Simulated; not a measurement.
# Ti2Ge2Sm2, PBE +U: a self-consistent calculation at fixed positions

Program: an electronic-structure code (development build), plane waves with its own PAW datasets. The cell is a known structure type with other elements put in, then strained and with its atoms displaced. It was generated, and needn't be a real material.

## Input

Lengths are in Å, energies in eV and positions fractional. Keys for the starting density, mixing and convergence are left out.

```yaml
crystal:
  lattice:
    - [3.928347, 0.105425, -0.06128]
    - [0.105425, 4.153504, 0.088109]
    - [-0.115542, 0.166127, 7.858791]
  atoms:
    - { symbol: Ti, position: [0.72614, 0.216682, 0.995454], spin: 1.0 }
    - { symbol: Ti, position: [0.226093, 0.751565, 0.990317], spin: 1.0 }
    - { symbol: Ge, position: [0.219758, 0.285931, 0.276709] }
    - { symbol: Ge, position: [0.740624, 0.774286, 0.73926] }
    - { symbol: Sm, position: [0.254122, 0.212581, 0.649282], spin: 5.0 }
    - { symbol: Sm, position: [0.753365, 0.756799, 0.34558], spin: 5.0 }
kpoints:
  mp_grid: { grid: [5, 4, 3], shift: [0.0, 0.5, 0.5] }
magnetization:
  spin_polarized: true
scf:
  occupations: { method: fermi_dirac }
hamiltonian:
  pseudopotentials: { kind: paw }
  xc: pbe
  hubbard:
    projectors: atomic
    sites:
      - { species: Sm, l: f, u: 6.37, j: 0.59 }
      - { species: Ti, l: d, u: 7.17, j: 0.67 }
basis:
  ecutwfc: 420
```

## Result

- Free energy: -30068.5687 eV per cell, -5011.4281 eV per atom (its zero depends on the PAW datasets)
- Energy extrapolated to zero smearing: -30068.5109 eV per cell
- Valence electrons: 84
- k-points at the start of the run: 30
- Spin: collinear
- Total spin moment of the cell: about 16.3 μB

Electrons near each atom are the smooth valence density's integral over a sphere (radii in Å: Ti 1.40, Ge 1.40, Sm 1.40). The spheres may overlap, only waves up to 11 Å⁻¹ are summed, and the values aren't ionic charges. The spin moments are the program's own, from other spheres that don't overlap.

| Atom | Electrons | Spin moment, μB |
|---|---|---|
| Ti 1 | 10.89 | 2.00 |
| Ti 2 | 10.90 | 1.97 |
| Ge 3 | 13.18 | -0.14 |
| Ge 4 | 13.26 | -0.15 |
| Sm 5 | 13.80 | 5.18 |
| Sm 6 | 13.76 | 5.19 |

Long-wave Fourier components of the smooth valence density, as its integral over the cell times exp(-iG·r), in electrons:

| h k l | d, Å | Re | Im |
|---|---|---|---|
| 0 0 1 | 7.851 | 2.22 | 0.88 |
| 0 1 0 | 4.146 | 4.24 | 0.63 |
| 0 0 2 | 3.925 | -11.4 | 3.54 |
| 1 0 0 | 3.923 | 1.38 | 0.19 |
| 0 1 1 | 3.734 | -4.37 | 7.08 |
| 0 1 -1 | 3.602 | 5.39 | -4.31 |
| 1 0 -1 | 3.555 | 4.20 | 4.30 |
| 1 0 1 | 3.465 | -4.79 | -1.63 |
| 1 1 0 | 2.928 | -21.7 | 3.61 |
| 0 1 2 | 2.915 | -10.3 | -3.37 |
| 1 0 -2 | 2.820 | 9.41 | -2.13 |
| 0 1 -2 | 2.791 | 12.4 | 1.21 |
| 1 -1 0 | 2.777 | 19.2 | 3.17 |
| 1 1 1 | 2.750 | 25.5 | 4.72 |

This state isn't known to be the ground state. An open f shell has many self-consistent states, and a run often ends in a higher one.
